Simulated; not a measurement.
# Se8V4Cd2, a composed functional: a self-consistent calculation at fixed positions

Program: an electronic-structure code (development build), plane waves with its own PAW datasets. The cell is a slab in vacuum. It was generated, and needn't be a real material.

## Input

Lengths are in Å, energies in eV and positions fractional. Keys for the starting density, mixing and convergence are left out.

```yaml
crystal:
  lattice:
    - [7.76799, 0.0, 0.0]
    - [-3.89205, 6.656627, 0.0]
    - [0.0, 0.0, 22.30749407]
  atoms:
    - { symbol: Se, position: [0.934347, 0.590401, 0.54058691] }
    - { symbol: Se, position: [0.102686, 0.447163, 0.39494973] }
    - { symbol: Se, position: [0.45623, 0.631867, 0.52405076] }
    - { symbol: Se, position: [0.911274, 0.088152, 0.54391647] }
    - { symbol: Se, position: [0.422548, 0.071957, 0.53171156] }
    - { symbol: Se, position: [0.597929, 0.920949, 0.38103787] }
    - { symbol: Se, position: [0.55382, 0.403184, 0.38959753] }
    - { symbol: Se, position: [0.104399, 0.922841, 0.38540445] }
    - { symbol: V, position: [0.590871, 0.921756, 0.61300105] }
    - { symbol: V, position: [0.111628, 0.425424, 0.60713556] }
    - { symbol: V, position: [0.115168, 0.950897, 0.61896213] }
    - { symbol: V, position: [0.245396, 0.766068, 0.46490265] }
    - { symbol: Cd, position: [0.914028, 0.07049, 0.42589096] }
    - { symbol: Cd, position: [0.595021, 0.419072, 0.5021608] }
kpoints:
  mp_grid: { grid: [3, 3, 1], shift: [0.0, 0.5, 0.0] }
magnetization:
  spin_polarized: false
scf:
  occupations: { method: cold, width: 0.0486 }
  lower_state_search: "off"
hamiltonian:
  pseudopotentials: { kind: paw }
  xc:
    exchange: { pbe: { weight: 1.0, kappa: 0.748, mu: 0.1876 } }
    correlation: lyp
efield:
  axis: 3
  dipole_correction: true
  amplitude: -0.014
basis:
  ecutwfc: 420
```

## Result

- Free energy: -71664.1103 eV per cell, -5118.8650 eV per atom (its zero depends on the PAW datasets)
- Energy extrapolated to zero smearing: -71664.1117 eV per cell
- Valence electrons: 220
- k-points at the start of the run: 5
- Spin: not polarised

Electrons near each atom are the smooth valence density's integral over a sphere (radii in Å: Se 1.40, V 1.40, Cd 1.40). The spheres may overlap, only waves up to 11 Å⁻¹ are summed, and the values aren't ionic charges.

| Atom | Electrons |
|---|---|
| Se 1 | 15.02 |
| Se 2 | 14.78 |
| Se 3 | 15.00 |
| Se 4 | 14.96 |
| Se 5 | 15.08 |
| Se 6 | 14.83 |
| Se 7 | 14.68 |
| Se 8 | 14.83 |
| V 9 | 11.60 |
| V 10 | 11.57 |
| V 11 | 11.50 |
| V 12 | 11.79 |
| Cd 13 | 19.01 |
| Cd 14 | 19.08 |

Long-wave Fourier components of the smooth valence density, as its integral over the cell times exp(-iG·r), in electrons:

| h k l | d, Å | Re | Im |
|---|---|---|---|
| 0 0 1 | 22.308 | -189 | -13.7 |
| 0 0 2 | 11.154 | 113 | 18.2 |
| 0 0 3 | 7.436 | -28.1 | -9.08 |
| 1 -1 0 | 6.713 | -1.23 | 10.5 |
| 1 0 0 | 6.706 | 5.02 | -2.59 |
| 0 1 0 | 6.657 | 15.9 | 3.87 |
| 1 -1 1 | 6.428 | 1.17 | -12.1 |
| 1 -1 -1 | 6.428 | 1.15 | -1.40 |
| 1 0 1 | 6.422 | 1.23 | 2.77 |
| 1 0 -1 | 6.422 | -5.25 | -1.35 |
| 0 1 1 | 6.379 | -12.5 | -2.52 |
| 0 1 -1 | 6.379 | -6.98 | -2.86 |
| 1 -1 2 | 5.752 | -2.11 | 5.73 |
| 1 -1 -2 | 5.752 | 0.17 | -11.8 |

This state isn't known to be the ground state.
